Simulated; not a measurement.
# H3MgK, a composed functional: a self-consistent calculation at fixed positions

Program: an electronic-structure code (development build), plane waves with its own PAW datasets. The cell is strained, with displaced atoms. It was generated, and needn't be a real material.

## Input

Lengths are in Å, energies in eV and positions fractional. Keys for the starting density, mixing and convergence are left out.

```yaml
crystal:
  lattice:
    - [4.008266, 0.002952, -9.4e-05]
    - [0.002952, 4.008167, 0.002085]
    - [-9.4e-05, 0.002085, 4.010107]
  atoms:
    - { symbol: H, position: [0.979057, 0.487526, 0.516397] }
    - { symbol: H, position: [0.492101, 0.973855, 0.504567] }
    - { symbol: H, position: [0.480832, 0.450629, 0.955894] }
    - { symbol: Mg, position: [0.533637, 0.507811, 0.504304] }
    - { symbol: K, position: [0.994691, 0.993085, 0.989194] }
kpoints:
  mp_grid: { grid: [5, 5, 5], shift: [0.0, 0.0, 0.0] }
magnetization:
  spin_polarized: false
scf:
  occupations: { method: fermi_dirac }
  lower_state_search: "off"
hamiltonian:
  pseudopotentials: { kind: paw }
  xc: { exchange: { b88: 0.89, slater: 0.11 }, correlation: pbe }
basis:
  ecutwfc: 420
```

## Result

- Free energy: -3505.4459 eV per cell, -701.0892 eV per atom (its zero depends on the PAW datasets)
- Energy extrapolated to zero smearing: -3505.4459 eV per cell
- Valence electrons: 22
- k-points at the start of the run: 63
- Spin: not polarised

Electrons near each atom are the smooth valence density's integral over a sphere (radii in Å: H 0.66, Mg 1.40, K 1.40). The spheres may overlap, only waves up to 11 Å⁻¹ are summed, and the values aren't ionic charges.

| Atom | Electrons |
|---|---|
| H 1 | 0.67 |
| H 2 | 0.66 |
| H 3 | 0.66 |
| Mg 4 | 9.07 |
| K 5 | 7.87 |

Long-wave Fourier components of the smooth valence density, as its integral over the cell times exp(-iG·r), in electrons:

| h k l | d, Å | Re | Im |
|---|---|---|---|
| 0 0 1 | 4.010 | -2.62 | 1.04 |
| 1 0 0 | 4.008 | -2.40 | 1.85 |
| 0 1 0 | 4.008 | -2.54 | 0.47 |
| 0 1 1 | 2.836 | 11.0 | -0.59 |
| 1 1 0 | 2.836 | 10.6 | -1.46 |
| 1 0 -1 | 2.835 | 10.8 | -1.44 |
| 1 0 1 | 2.835 | 10.7 | -1.50 |
| 0 1 -1 | 2.833 | 10.9 | -0.30 |
| 1 -1 0 | 2.832 | 10.8 | -1.27 |
| 1 1 1 | 2.316 | -0.60 | 2.96 |
| 1 1 -1 | 2.315 | -0.54 | 1.92 |
| 1 -1 -1 | 2.314 | -0.70 | 0.30 |
| 1 -1 1 | 2.312 | -0.57 | 1.36 |
| 0 0 2 | 2.005 | 10.1 | 0.23 |

This state isn't known to be the ground state.
